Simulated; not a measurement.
# ZnWO6Sr2, PBE: a self-consistent calculation at fixed positions

Program: an electronic-structure code (development build), plane waves with its own PAW datasets. The cell is strained, with displaced atoms. It was generated, and needn't be a real material.

## Input

Lengths are in Å, energies in eV and positions fractional. Keys for the starting density, mixing and convergence are left out.

```yaml
crystal:
  lattice:
    - [0.065931, 3.770879, 4.141842]
    - [3.955252, -0.022252, 4.230026]
    - [3.890883, 3.794694, 0.042116]
  atoms:
    - { symbol: Zn, position: [0.462882, 0.518357, 0.499687] }
    - { symbol: W, position: [0.004808, 0.00125, 0.004748] }
    - { symbol: O, position: [0.686696, 0.308603, 0.258126] }
    - { symbol: O, position: [0.250986, 0.736403, 0.294499] }
    - { symbol: O, position: [0.300817, 0.716278, 0.713845] }
    - { symbol: O, position: [0.730294, 0.266678, 0.704615] }
    - { symbol: O, position: [0.299813, 0.284257, 0.683703] }
    - { symbol: O, position: [0.736937, 0.70481, 0.268123] }
    - { symbol: Sr, position: [0.249438, 0.252771, 0.249449] }
    - { symbol: Sr, position: [0.749445, 0.772328, 0.755502] }
kpoints:
  mp_grid: { grid: [4, 4, 4], shift: [0.0, 0.0, 0.5] }
magnetization:
  spin_polarized: false
scf:
  occupations: { method: fermi_dirac }
  lower_state_search: "off"
hamiltonian:
  pseudopotentials: { kind: paw }
  xc: pbe
basis:
  ecutwfc: 420
```

## Result

- Free energy: -24194.0397 eV per cell, -2419.4040 eV per atom (its zero depends on the PAW datasets)
- Energy extrapolated to zero smearing: -24193.9852 eV per cell
- Valence electrons: 82
- k-points at the start of the run: 32
- Spin: not polarised

Electrons near each atom are the smooth valence density's integral over a sphere (radii in Å: Zn 1.40, W 1.40, O 0.95, Sr 1.40). The spheres may overlap, only waves up to 11 Å⁻¹ are summed, and the values aren't ionic charges.

| Atom | Electrons |
|---|---|
| Zn 1 | 15.84 |
| W 2 | 12.06 |
| O 3 | 5.69 |
| O 4 | 5.87 |
| O 5 | 5.78 |
| O 6 | 5.66 |
| O 7 | 5.74 |
| O 8 | 5.61 |
| Sr 9 | 8.06 |
| Sr 10 | 8.07 |

Long-wave Fourier components of the smooth valence density, as its integral over the cell times exp(-iG·r), in electrons:

| h k l | d, Å | Re | Im |
|---|---|---|---|
| 0 1 0 | 4.613 | -5.66 | 1.14 |
| 1 1 1 | 4.580 | -6.24 | -2.00 |
| 0 0 1 | 4.520 | -6.86 | -0.81 |
| 1 0 0 | 4.485 | -6.15 | -2.48 |
| 1 1 0 | 4.163 | 17.7 | 2.60 |
| 0 1 1 | 3.889 | 17.1 | 1.48 |
| 1 0 1 | 3.794 | 16.5 | 2.81 |
| 1 2 1 | 2.889 | 16.0 | -2.22 |
| 0 1 -1 | 2.820 | 16.1 | -1.77 |
| 1 0 -1 | 2.797 | 16.2 | 4.92 |
| 2 1 1 | 2.788 | 14.5 | 1.56 |
| 1 1 2 | 2.716 | 15.0 | -0.21 |
| 1 -1 0 | 2.715 | 15.2 | 0.63 |
| 1 2 0 | 2.503 | -0.32 | -0.15 |

This state isn't known to be the ground state.
